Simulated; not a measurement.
# Nd2S4Rb2, PBE: a self-consistent calculation at fixed positions

Program: an electronic-structure code (development build), plane waves with its own PAW datasets. The cell is a slab in vacuum. It was generated, and needn't be a real material.

## Input

Lengths are in Å, energies in eV and positions fractional. Keys for the starting density, mixing and convergence are left out.

```yaml
crystal:
  lattice:
    - [4.321866, 0.0, 0.0]
    - [2.163743, 3.752185, 0.0]
    - [0.0, 0.0, 28.062064]
  atoms:
    - { symbol: Nd, position: [0.458682, 0.32615, 0.104865] }
    - { symbol: Nd, position: [0.012516, 0.05276, 0.375217] }
    - { symbol: S, position: [0.012212, 0.019431, 0.146759] }
    - { symbol: S, position: [0.750032, 0.637391, 0.432319] }
    - { symbol: S, position: [0.720456, 0.721703, 0.03757] }
    - { symbol: S, position: [0.405289, 0.359379, 0.320529] }
    - { symbol: Rb, position: [0.738297, 0.729286, 0.236556] }
    - { symbol: Rb, position: [0.358632, 0.354659, 0.513573] }
kpoints:
  mp_grid: { grid: [5, 5, 1], shift: [0.0, 0.0, 0.0] }
magnetization:
  spin_polarized: false
scf:
  occupations: { method: fermi_dirac }
  lower_state_search: "off"
hamiltonian:
  pseudopotentials: { kind: paw }
  xc: pbe
basis:
  ecutwfc: 420
```

## Result

- Free energy: -24812.9291 eV per cell, -3101.6161 eV per atom (its zero depends on the PAW datasets)
- Energy extrapolated to zero smearing: -24812.2801 eV per cell
- Valence electrons: 70
- k-points at the start of the run: 13
- Spin: not polarised

Electrons near each atom are the smooth valence density's integral over a sphere (radii in Å: Nd 1.40, S 1.32, Rb 1.40). The spheres may overlap, only waves up to 11 Å⁻¹ are summed, and the values aren't ionic charges.

| Atom | Electrons |
|---|---|
| Nd 1 | 11.53 |
| Nd 2 | 11.45 |
| S 3 | 5.47 |
| S 4 | 5.31 |
| S 5 | 5.04 |
| S 6 | 5.31 |
| Rb 7 | 7.46 |
| Rb 8 | 7.45 |

Long-wave Fourier components of the smooth valence density, as its integral over the cell times exp(-iG·r), in electrons:

| h k l | d, Å | Re | Im |
|---|---|---|---|
| 0 0 1 | 28.062 | -5.47 | -40.3 |
| 0 0 2 | 14.031 | 7.23 | -1.66 |
| 0 0 3 | 9.354 | -2.94 | -20.6 |
| 0 0 4 | 7.016 | -11.1 | -7.02 |
| 0 0 5 | 5.612 | -6.46 | 4.88 |
| 0 0 6 | 4.677 | -2.61 | -5.32 |
| 0 0 7 | 4.009 | -7.17 | 13.5 |
| 0 1 0 | 3.752 | -1.64 | -5.88 |
| 1 1 0 | 3.746 | 0.75 | 8.08 |
| 1 0 0 | 3.744 | -3.49 | 3.45 |
| 0 1 1 | 3.719 | -2.20 | 0.14 |
| 0 1 -1 | 3.719 | 1.20 | 4.96 |
| 1 1 1 | 3.713 | 0.72 | -0.19 |
| 1 1 -1 | 3.713 | -4.33 | 4.97 |

This state isn't known to be the ground state.
